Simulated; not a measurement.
# SnVFe2, LDA: a self-consistent calculation at fixed positions

Program: an electronic-structure code (development build), plane waves with its own PAW datasets. The cell matches entry 1523356 of the Crystallography Open Database, at 0.996 times its volume per atom.

## Input

Lengths are in Å, energies in eV and positions fractional. Keys for the starting density, mixing and convergence are left out.

```yaml
crystal:
  lattice:
    - [0.0, 2.975931, 2.975931]
    - [2.975931, 0.0, 2.975931]
    - [2.975931, 2.975931, 0.0]
  atoms:
    - { symbol: Sn, position: [0.0, 0.0, 0.0] }
    - { symbol: V, position: [0.5, 0.5, 0.5], spin: 2.0 }
    - { symbol: Fe, position: [0.25, 0.25, 0.25], spin: 4.0 }
    - { symbol: Fe, position: [0.75, 0.75, 0.75], spin: 4.0 }
kpoints:
  mp_grid: { grid: [5, 5, 5], shift: [0.0, 0.0, 0.0] }
magnetization:
  spin_polarized: true
  magnetic_field: -182.98
scf:
  occupations: { method: gaussian, width: 0.0378 }
hamiltonian:
  pseudopotentials: { kind: paw }
  xc: lda
basis:
  ecutwfc: 420
```

## Result

- Free energy: -17580.2131 eV per cell, -4395.0533 eV per atom (its zero depends on the PAW datasets)
- Energy extrapolated to zero smearing: -17580.2114 eV per cell
- Valence electrons: 59
- k-points at the start of the run: 10
- Spin: collinear
- Total spin moment of the cell: about -0.9 μB

Electrons near each atom are the smooth valence density's integral over a sphere (radii in Å: Sn 1.40, V 1.40, Fe 1.40). The spheres may overlap, only waves up to 11 Å⁻¹ are summed, and the values aren't ionic charges. The spin moments are the program's own, from other spheres that don't overlap.

| Atom | Electrons | Spin moment, μB |
|---|---|---|
| Sn 1 | 12.80 | 0.01 |
| V 2 | 12.40 | 0.16 |
| Fe 3 | 16.09 | -0.59 |
| Fe 4 | 16.09 | -0.59 |

Long-wave Fourier components of the smooth valence density, as the integral over the cell of the density times exp(-iG·r), in electrons:

| h k l | d, Å | Re | Im |
|---|---|---|---|
| 0 0 1 | 3.436 | -0.03 | 0.00 |
| 0 1 0 | 3.436 | -0.03 | 0.00 |
| 1 0 0 | 3.436 | -0.03 | 0.00 |
| 1 1 1 | 3.436 | -0.03 | 0.00 |
| 0 1 1 | 2.976 | -6.51 | 0.00 |
| 1 0 1 | 2.976 | -6.51 | 0.00 |
| 1 1 0 | 2.976 | -6.51 | 0.00 |
| 0 1 -1 | 2.104 | 29.1 | 0.00 |
| 1 0 -1 | 2.104 | 29.1 | 0.00 |
| 1 1 2 | 2.104 | 29.1 | 0.00 |
| 1 2 1 | 2.104 | 29.1 | 0.00 |
| 1 -1 0 | 2.104 | 29.1 | 0.00 |
| 2 1 1 | 2.104 | 29.1 | 0.00 |
| 0 1 2 | 1.795 | -0.45 | 0.00 |

This state isn't known to be the ground state.
